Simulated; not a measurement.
# Na2Cr2Se4, PBEsol +U: a self-consistent calculation at fixed positions

Program: an electronic-structure code (development build), plane waves with its own PAW datasets. The cell matches entry 9012111 of the Crystallography Open Database, at 1.000 times its volume per atom.

## Input

Lengths are in Å, energies in eV and positions fractional. Keys for the starting density, mixing and convergence are left out.

```yaml
crystal:
  lattice:
    - [3.73162, 6.463344, 0.0]
    - [-1.86581, 3.231672, 0.0]
    - [0.0, -2.154448, 6.797433]
  atoms:
    - { symbol: Na, position: [0.25, 0.5, 0.5], spin: 0.0 }
    - { symbol: Na, position: [0.75, 0.5, 0.5], spin: 0.0 }
    - { symbol: Cr, position: [0.0, 0.0, 0.0], spin: 3.0 }
    - { symbol: Cr, position: [0.5, 0.0, 0.0], spin: -3.0 }
    - { symbol: Se, position: [0.1328, 0.2656, 0.7968], spin: 0.0 }
    - { symbol: Se, position: [0.6328, 0.2656, 0.7968], spin: 0.0 }
    - { symbol: Se, position: [0.3672, 0.7344, 0.2032], spin: 0.0 }
    - { symbol: Se, position: [0.8672, 0.7344, 0.2032], spin: 0.0 }
kpoints:
  mp_grid: { grid: [3, 6, 3], shift: [0.5, 0.5, 0.0] }
magnetization:
  spin_polarized: true
scf:
  occupations: { method: fermi_dirac }
hamiltonian:
  pseudopotentials: { kind: paw }
  xc: pbesol
  hubbard:
    projectors: all-electron-ortho-atomic
    sites: [{ species: Cr, l: d, u: 2.71, j: 0.8 }]
    double_counting: amf
basis:
  ecutwfc: 420
```

## Result

- Free energy: -31354.5354 eV per cell, -3919.3169 eV per atom (its zero depends on the PAW datasets)
- Energy extrapolated to zero smearing: -31354.5350 eV per cell
- Valence electrons: 110
- k-points at the start of the run: 27
- Spin: collinear
- Total spin moment of the cell: about 0.0 μB

Electrons near each atom are the smooth valence density's integral over a sphere (radii in Å: Na 1.40, Cr 1.40, Se 1.40). The spheres may overlap, only waves up to 11 Å⁻¹ are summed, and the values aren't ionic charges. The spin moments are the program's own, from other spheres that don't overlap.

| Atom | Electrons | Spin moment, μB |
|---|---|---|
| Na 1 | 8.30 | 0.00 |
| Na 2 | 8.30 | 0.00 |
| Cr 3 | 13.25 | 0.74 |
| Cr 4 | 13.25 | -0.74 |
| Se 5 | 15.10 | 0.01 |
| Se 6 | 15.10 | -0.01 |
| Se 7 | 15.10 | -0.01 |
| Se 8 | 15.10 | 0.01 |

Long-wave Fourier components of the smooth valence density, as its integral over the cell times exp(-iG·r), in electrons:

| h k l | d, Å | Re | Im |
|---|---|---|---|
| 0 0 1 | 6.797 | 26.0 | 0.00 |
| 0 0 2 | 3.399 | -5.21 | 0.00 |
| 2 0 0 | 3.192 | 1.37 | 0.00 |
| 0 1 0 | 3.192 | 1.37 | 0.00 |
| 2 1 -1 | 3.192 | 1.37 | 0.00 |
| 2 0 -1 | 3.081 | -11.2 | 0.00 |
| 0 1 -1 | 3.081 | -11.2 | 0.00 |
| 2 1 0 | 3.081 | -11.2 | 0.00 |
| 2 0 1 | 2.729 | 67.9 | 0.00 |
| 0 1 1 | 2.729 | 67.9 | 0.00 |
| 2 1 -2 | 2.729 | 67.9 | 0.00 |
| 2 0 -2 | 2.533 | -13.9 | 0.00 |
| 0 1 -2 | 2.533 | -13.9 | 0.00 |
| 2 1 1 | 2.533 | -13.9 | 0.00 |

This state isn't known to be the ground state.
